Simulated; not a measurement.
# K2SnCl6, BLYP: a self-consistent calculation at fixed positions

Program: an electronic-structure code (development build), plane waves with its own PAW datasets. The cell is a slab in vacuum. It was generated, and needn't be a real material.

## Input

Lengths are in Å, energies in eV and positions fractional. Keys for the starting density, mixing and convergence are left out.

```yaml
crystal:
  lattice:
    - [6.883467, 0.0, 0.0]
    - [3.468019, -5.98336, 0.0]
    - [0.0, 0.0, 13.432252]
  atoms:
    - { symbol: K, position: [0.384212, 0.376985, 0.151523] }
    - { symbol: K, position: [0.037162, 0.038405, 0.378801] }
    - { symbol: Sn, position: [0.035498, 0.041805, 0.046311] }
    - { symbol: Cl, position: [0.359998, 0.897272, 0.144133] }
    - { symbol: Cl, position: [0.856199, 0.367134, 0.152945] }
    - { symbol: Cl, position: [0.053322, 0.529847, 0.374445] }
    - { symbol: Cl, position: [0.480399, 0.050179, 0.371669] }
    - { symbol: Cl, position: [0.484582, 0.56899, 0.36942] }
    - { symbol: Cl, position: [0.861001, 0.892486, 0.138752] }
kpoints:
  mp_grid: { grid: [3, 3, 1], shift: [0.5, 0.0, 0.0] }
magnetization:
  spin_polarized: false
scf:
  occupations: { method: fermi_dirac }
  lower_state_search: "off"
hamiltonian:
  pseudopotentials: { kind: paw }
  xc: blyp
basis:
  ecutwfc: 420
```

## Result

- Free energy: -15644.0902 eV per cell, -1738.2322 eV per atom (its zero depends on the PAW datasets)
- Energy extrapolated to zero smearing: -15643.9592 eV per cell
- Valence electrons: 74
- k-points at the start of the run: 5
- Spin: not polarised

Electrons near each atom are the smooth valence density's integral over a sphere (radii in Å: K 1.40, Sn 1.40, Cl 1.28). The spheres may overlap, only waves up to 11 Å⁻¹ are summed, and the values aren't ionic charges.

| Atom | Electrons |
|---|---|
| K 1 | 7.78 |
| K 2 | 7.78 |
| Sn 3 | 12.36 |
| Cl 4 | 6.25 |
| Cl 5 | 6.22 |
| Cl 6 | 5.97 |
| Cl 7 | 5.99 |
| Cl 8 | 5.99 |
| Cl 9 | 6.27 |

Long-wave Fourier components of the smooth valence density, as its integral over the cell times exp(-iG·r), in electrons:

| h k l | d, Å | Re | Im |
|---|---|---|---|
| 0 0 1 | 13.432 | 9.84 | -47.7 |
| 0 0 2 | 6.716 | 2.59 | -5.62 |
| 0 1 0 | 5.983 | 13.0 | -5.22 |
| 1 1 0 | 5.978 | 12.8 | -5.34 |
| 1 0 0 | 5.955 | 10.6 | -7.71 |
| 0 1 1 | 5.466 | 7.06 | -7.40 |
| 0 1 -1 | 5.466 | 12.8 | 0.14 |
| 1 1 1 | 5.462 | 8.27 | -8.05 |
| 1 1 -1 | 5.462 | 10.9 | 1.40 |
| 1 0 1 | 5.444 | 4.45 | -1.01 |
| 1 0 -1 | 5.444 | 13.2 | 3.05 |
| 0 0 3 | 4.477 | 2.03 | -31.2 |
| 0 1 2 | 4.468 | 6.82 | -5.00 |
| 0 1 -2 | 4.468 | 13.2 | 3.40 |

This state isn't known to be the ground state.
